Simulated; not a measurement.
# Co6Zn2B4, PBE: a self-consistent calculation at fixed positions

Program: an electronic-structure code (development build), plane waves with its own PAW datasets. The cell is a known structure type with other elements put in, then strained and with its atoms displaced. It was generated, and needn't be a real material.

## Input

Lengths are in Å, energies in eV and positions fractional. Keys for the starting density, mixing and convergence are left out.

```yaml
crystal:
  lattice:
    - [0.000748, 2.894284, -0.007072]
    - [4.770013, -1.445912, -0.006036]
    - [1.645553, 0.020665, -8.30694]
  atoms:
    - { symbol: Co, position: [0.234477, 0.399293, 0.763434] }
    - { symbol: Co, position: [0.796473, 0.563494, 0.245821] }
    - { symbol: Co, position: [0.461333, 0.9961, 0.717803] }
    - { symbol: Co, position: [0.516039, 0.014953, 0.27466] }
    - { symbol: Co, position: [0.618279, 0.273969, 0.985357] }
    - { symbol: Co, position: [0.387643, 0.718432, 0.013446] }
    - { symbol: Zn, position: [0.153663, 0.269232, 0.488715] }
    - { symbol: Zn, position: [0.838766, 0.716701, 0.526476] }
    - { symbol: B, position: [0.172711, 0.32741, 0.180832] }
    - { symbol: B, position: [0.833481, 0.707491, 0.814994] }
    - { symbol: B, position: [0.026143, 0.022344, 0.883111] }
    - { symbol: B, position: [0.948388, 0.960372, 0.103528] }
kpoints:
  mp_grid: { grid: [6, 4, 2], shift: [0.0, 0.0, 0.5] }
magnetization:
  spin_polarized: false
scf:
  occupations: { method: fermi_dirac }
  lower_state_search: "off"
hamiltonian:
  pseudopotentials: { kind: paw }
  xc: pbe
basis:
  ecutwfc: 420
```

## Result

- Free energy: -38020.3849 eV per cell, -3168.3654 eV per atom (its zero depends on the PAW datasets)
- Energy extrapolated to zero smearing: -38020.1749 eV per cell
- Valence electrons: 138
- k-points at the start of the run: 24
- Spin: not polarised

Electrons near each atom are the smooth valence density's integral over a sphere (radii in Å: Co 1.39, Zn 1.40, B 1.15). The spheres may overlap, only waves up to 11 Å⁻¹ are summed, and the values aren't ionic charges.

| Atom | Electrons |
|---|---|
| Co 1 | 17.35 |
| Co 2 | 17.33 |
| Co 3 | 17.42 |
| Co 4 | 17.12 |
| Co 5 | 17.43 |
| Co 6 | 17.54 |
| Zn 7 | 11.50 |
| Zn 8 | 11.43 |
| B 9 | 3.23 |
| B 10 | 3.24 |
| B 11 | 3.68 |
| B 12 | 3.37 |

Long-wave Fourier components of the smooth valence density, as its integral over the cell times exp(-iG·r), in electrons:

| h k l | d, Å | Re | Im |
|---|---|---|---|
| 0 0 1 | 8.303 | 12.3 | 1.21 |
| 0 1 0 | 4.678 | -1.87 | -3.93 |
| 0 1 1 | 4.468 | 4.02 | 1.94 |
| 0 0 2 | 4.152 | -10.3 | -1.21 |
| 0 1 -1 | 3.771 | -15.4 | -1.98 |
| 0 1 2 | 3.461 | 1.22 | 1.42 |
| 0 1 -2 | 2.841 | -16.3 | 4.03 |
| 0 0 3 | 2.768 | 13.1 | 3.42 |
| 1 -1 0 | 2.765 | -13.2 | -3.68 |
| 1 0 0 | 2.765 | -24.9 | -1.45 |
| 1 0 1 | 2.674 | 2.91 | -1.37 |
| 1 -1 -1 | 2.667 | -2.15 | -3.91 |
| 0 1 3 | 2.618 | 5.02 | 0.37 |
| 1 -1 1 | 2.583 | -30.8 | 7.54 |

This state isn't known to be the ground state.
